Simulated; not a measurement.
# ThPd2Ge2, PBE: a self-consistent calculation at fixed positions

Program: an electronic-structure code (development build), plane waves with its own PAW datasets. The cell is strained, with displaced atoms. It was generated, and needn't be a real material.

## Input

Lengths are in Å, energies in eV and positions fractional. Keys for the starting density, mixing and convergence are left out.

```yaml
crystal:
  lattice:
    - [0.070478, 4.354856, 0.037217]
    - [4.261304, 0.070478, 0.000243]
    - [2.165605, 2.16889, -5.141801]
  atoms:
    - { symbol: Th, position: [0.985424, 0.982778, 0.002958] }
    - { symbol: Pd, position: [0.755807, 0.218551, 0.541372] }
    - { symbol: Pd, position: [0.308634, 0.726409, 0.48069] }
    - { symbol: Ge, position: [0.419254, 0.37919, 0.246678] }
    - { symbol: Ge, position: [0.663837, 0.631908, 0.729534] }
kpoints:
  mp_grid: { grid: [5, 5, 4], shift: [0.5, 0.0, 0.5] }
magnetization:
  spin_polarized: false
scf:
  occupations: { method: gaussian, width: 0.0387 }
  lower_state_search: "off"
hamiltonian:
  pseudopotentials: { kind: paw }
  xc: pbe
basis:
  ecutwfc: 420
```

## Result

- Free energy: -35772.6968 eV per cell, -7154.5394 eV per atom (its zero depends on the PAW datasets)
- Energy extrapolated to zero smearing: -35772.6952 eV per cell
- Valence electrons: 76
- k-points at the start of the run: 50
- Spin: not polarised

Electrons near each atom are the smooth valence density's integral over a sphere (radii in Å: Th 1.40, Pd 1.40, Ge 1.40). The spheres may overlap, only waves up to 11 Å⁻¹ are summed, and the values aren't ionic charges.

| Atom | Electrons |
|---|---|
| Th 1 | 8.46 |
| Pd 2 | 17.57 |
| Pd 3 | 17.54 |
| Ge 4 | 13.24 |
| Ge 5 | 13.41 |

Long-wave Fourier components of the smooth valence density, as its integral over the cell times exp(-iG·r), in electrons:

| h k l | d, Å | Re | Im |
|---|---|---|---|
| 0 0 1 | 5.160 | -23.6 | 1.85 |
| 1 0 0 | 4.035 | -14.0 | 5.68 |
| 1 0 1 | 3.986 | -9.00 | 3.37 |
| 0 1 1 | 3.938 | -4.45 | 0.42 |
| 0 1 0 | 3.937 | -8.95 | 1.29 |
| 1 1 1 | 3.095 | -0.74 | -1.23 |
| 1 -1 0 | 2.996 | 1.03 | 4.11 |
| 1 0 -1 | 2.721 | 23.0 | -5.05 |
| 1 0 2 | 2.677 | 21.3 | -2.94 |
| 0 1 2 | 2.677 | 9.31 | 1.55 |
| 0 1 -1 | 2.676 | 11.9 | -2.22 |
| 1 1 0 | 2.668 | 23.6 | -0.08 |
| 1 1 2 | 2.641 | 20.8 | -2.67 |
| 1 -1 -1 | 2.604 | 20.7 | -5.73 |

This state isn't known to be the ground state.
